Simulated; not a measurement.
# Zn2Mn4O8, PBE +U: a self-consistent calculation at fixed positions

Program: an electronic-structure code (development build), plane waves with its own PAW datasets. The cell is a known structure type with other elements put in, at an estimated volume. It was generated, and needn't be a real material.

## Input

Lengths are in Å, energies in eV and positions fractional. Keys for the starting density, mixing and convergence are left out.

```yaml
crystal:
  lattice:
    - [0.0, 4.29117772, 4.29117772]
    - [4.29117772, 0.0, 4.29117772]
    - [4.29117772, 4.29117772, 0.0]
  atoms:
    - { symbol: Zn, position: [0.125, 0.125, 0.125] }
    - { symbol: Zn, position: [0.875, 0.875, 0.875] }
    - { symbol: Mn, position: [0.5, 0.5, 0.5], spin: 4.5 }
    - { symbol: Mn, position: [0.0, 0.5, 0.5], spin: 4.5 }
    - { symbol: Mn, position: [0.5, 0.5, 0.0], spin: 4.5 }
    - { symbol: Mn, position: [0.5, 0.0, 0.5], spin: 4.5 }
    - { symbol: O, position: [0.265, 0.265, 0.265] }
    - { symbol: O, position: [0.295, 0.735, 0.735] }
    - { symbol: O, position: [0.265, 0.265, 0.705] }
    - { symbol: O, position: [0.735, 0.295, 0.735] }
    - { symbol: O, position: [0.705, 0.265, 0.265] }
    - { symbol: O, position: [0.735, 0.735, 0.735] }
    - { symbol: O, position: [0.265, 0.705, 0.265] }
    - { symbol: O, position: [0.735, 0.735, 0.295] }
kpoints:
  mp_grid: { grid: [4, 4, 4], shift: [0.0, 0.0, 0.0] }
magnetization:
  spin_polarized: true
scf:
  occupations: { method: fermi_dirac }
hamiltonian:
  pseudopotentials: { kind: paw }
  xc: pbe
  hubbard:
    projectors: all-electron-ortho-atomic
    sites: [{ species: Mn, l: d, u_eff: 1.99 }]
basis:
  ecutwfc: 420
```

## Result

- Free energy: -26770.9665 eV per cell, -1912.2119 eV per atom (its zero depends on the PAW datasets)
- Energy extrapolated to zero smearing: -26770.8556 eV per cell
- Valence electrons: 132
- k-points at the start of the run: 8
- Spin: collinear
- Total spin moment of the cell: about 16.0 μB

Electrons near each atom are the smooth valence density's integral over a sphere (radii in Å: Zn 1.40, Mn 1.40, O 0.95). The spheres may overlap, only waves up to 11 Å⁻¹ are summed, and the values aren't ionic charges. The spin moments are the program's own, from other spheres that don't overlap.

| Atom | Electrons | Spin moment, μB |
|---|---|---|
| Zn 1 | 11.32 | 0.02 |
| Zn 2 | 11.32 | 0.02 |
| Mn 3 | 14.88 | 3.49 |
| Mn 4 | 14.88 | 3.49 |
| Mn 5 | 14.88 | 3.49 |
| Mn 6 | 14.88 | 3.49 |
| O 7 | 5.69 | -0.02 |
| O 8 | 5.69 | -0.02 |
| O 9 | 5.69 | -0.02 |
| O 10 | 5.69 | -0.02 |
| O 11 | 5.69 | -0.02 |
| O 12 | 5.69 | -0.02 |
| O 13 | 5.69 | -0.02 |
| O 14 | 5.69 | -0.02 |

Long-wave Fourier components of the smooth valence density, as the integral over the cell of the density times exp(-iG·r), in electrons:

| h k l | d, Å | Re | Im |
|---|---|---|---|
| 0 0 1 | 4.955 | -17.1 | 0.00 |
| 0 1 0 | 4.955 | -17.1 | 0.00 |
| 1 0 0 | 4.955 | -17.1 | 0.00 |
| 1 1 1 | 4.955 | 17.1 | 0.00 |
| 0 1 -1 | 3.034 | 18.1 | 0.00 |
| 1 0 -1 | 3.034 | 18.1 | 0.00 |
| 1 1 2 | 3.034 | -18.1 | 0.00 |
| 1 2 1 | 3.034 | -18.1 | 0.00 |
| 1 -1 0 | 3.034 | 18.1 | 0.00 |
| 2 1 1 | 3.034 | -18.1 | 0.00 |
| 0 1 2 | 2.588 | -28.0 | 0.00 |
| 0 2 1 | 2.588 | -28.0 | 0.00 |
| 1 0 2 | 2.588 | -28.0 | 0.00 |
| 1 1 -1 | 2.588 | 28.0 | 0.00 |

This state isn't known to be the ground state.
